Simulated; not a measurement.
# Bi2Er2Si2O10, r2SCAN: a self-consistent calculation at fixed positions

Program: an electronic-structure code (development build), plane waves with its own PAW datasets. The cell is a known structure type with other elements put in, at an estimated volume. It was generated, and needn't be a real material.

## Input

Lengths are in Å, energies in eV and positions fractional. Keys for the starting density, mixing and convergence are left out.

```yaml
crystal:
  lattice:
    - [-7.40370218, 0.0, 0.0]
    - [-1.38431728, -4.58385818, 3.15637029]
    - [-1.38431728, 4.58385818, 3.15637029]
  atoms:
    - { symbol: Bi, position: [0.5, 0.5, 0.5] }
    - { symbol: Bi, position: [0.0, 0.5, 0.5] }
    - { symbol: Er, position: [0.75, 0.83078, 0.16922] }
    - { symbol: Er, position: [0.25, 0.16922, 0.83078] }
    - { symbol: Si, position: [0.25, 0.8176, 0.1824] }
    - { symbol: Si, position: [0.75, 0.1824, 0.8176] }
    - { symbol: O, position: [0.25, 0.4295, 0.5705] }
    - { symbol: O, position: [0.75, 0.5705, 0.4295] }
    - { symbol: O, position: [0.0888, 0.1183, 0.2509] }
    - { symbol: O, position: [0.4112, 0.7491, 0.8817] }
    - { symbol: O, position: [0.9112, 0.8817, 0.7491] }
    - { symbol: O, position: [0.5888, 0.2509, 0.1183] }
    - { symbol: O, position: [0.6183, 0.1864, 0.6078] }
    - { symbol: O, position: [0.8817, 0.3922, 0.8136] }
    - { symbol: O, position: [0.3817, 0.8136, 0.3922] }
    - { symbol: O, position: [0.1183, 0.6078, 0.1864] }
kpoints:
  mp_grid: { grid: [3, 4, 4], shift: [0.0, 0.0, 0.0] }
magnetization:
  spin_polarized: false
scf:
  occupations: { method: fermi_dirac }
  lower_state_search: standard
hamiltonian:
  pseudopotentials: { kind: paw }
  xc: r2scan
basis:
  ecutwfc: 500
```

## Result

- Free energy: -55987.7525 eV per cell, -3499.2345 eV per atom (its zero depends on the PAW datasets)
- Energy extrapolated to zero smearing: -55987.3376 eV per cell
- Valence electrons: 142
- k-points at the start of the run: 17
- Spin: not polarised

Electrons near each atom are the smooth valence density's integral over a sphere (radii in Å: Bi 1.40, Er 1.40, Si 1.40, O 0.95). The spheres may overlap, only waves up to 11 Å⁻¹ are summed, and the values aren't ionic charges.

| Atom | Electrons |
|---|---|
| Bi 1 | 13.49 |
| Bi 2 | 13.49 |
| Er 3 | 19.90 |
| Er 4 | 19.90 |
| Si 5 | 5.77 |
| Si 6 | 5.77 |
| O 7 | 5.89 |
| O 8 | 5.89 |
| O 9 | 5.83 |
| O 10 | 5.83 |
| O 11 | 5.83 |
| O 12 | 5.83 |
| O 13 | 5.83 |
| O 14 | 5.83 |
| O 15 | 5.83 |
| O 16 | 5.83 |

Long-wave Fourier components of the smooth valence density, as its integral over the cell times exp(-iG·r), in electrons:

| h k l | d, Å | Re | Im |
|---|---|---|---|
| 0 0 1 | 5.199 | -9.41 | 0.00 |
| 0 1 0 | 5.199 | -9.41 | 0.00 |
| 1 0 1 | 5.002 | 21.8 | 0.00 |
| 1 1 0 | 5.002 | -21.8 | 0.00 |
| 0 1 -1 | 4.584 | 2.69 | 0.00 |
| 1 1 -1 | 3.797 | -16.3 | 0.00 |
| 1 -1 1 | 3.797 | 16.3 | 0.00 |
| 1 0 -1 | 3.592 | -15.5 | 0.00 |
| 1 -1 0 | 3.592 | 15.5 | 0.00 |
| 2 0 1 | 3.401 | -39.8 | 0.00 |
| 2 1 0 | 3.401 | -39.8 | 0.00 |
| 2 0 0 | 3.390 | -15.9 | 0.00 |
| 0 1 1 | 3.156 | 50.4 | 0.00 |
| 2 1 1 | 2.984 | -24.0 | 0.00 |

This state isn't known to be the ground state.
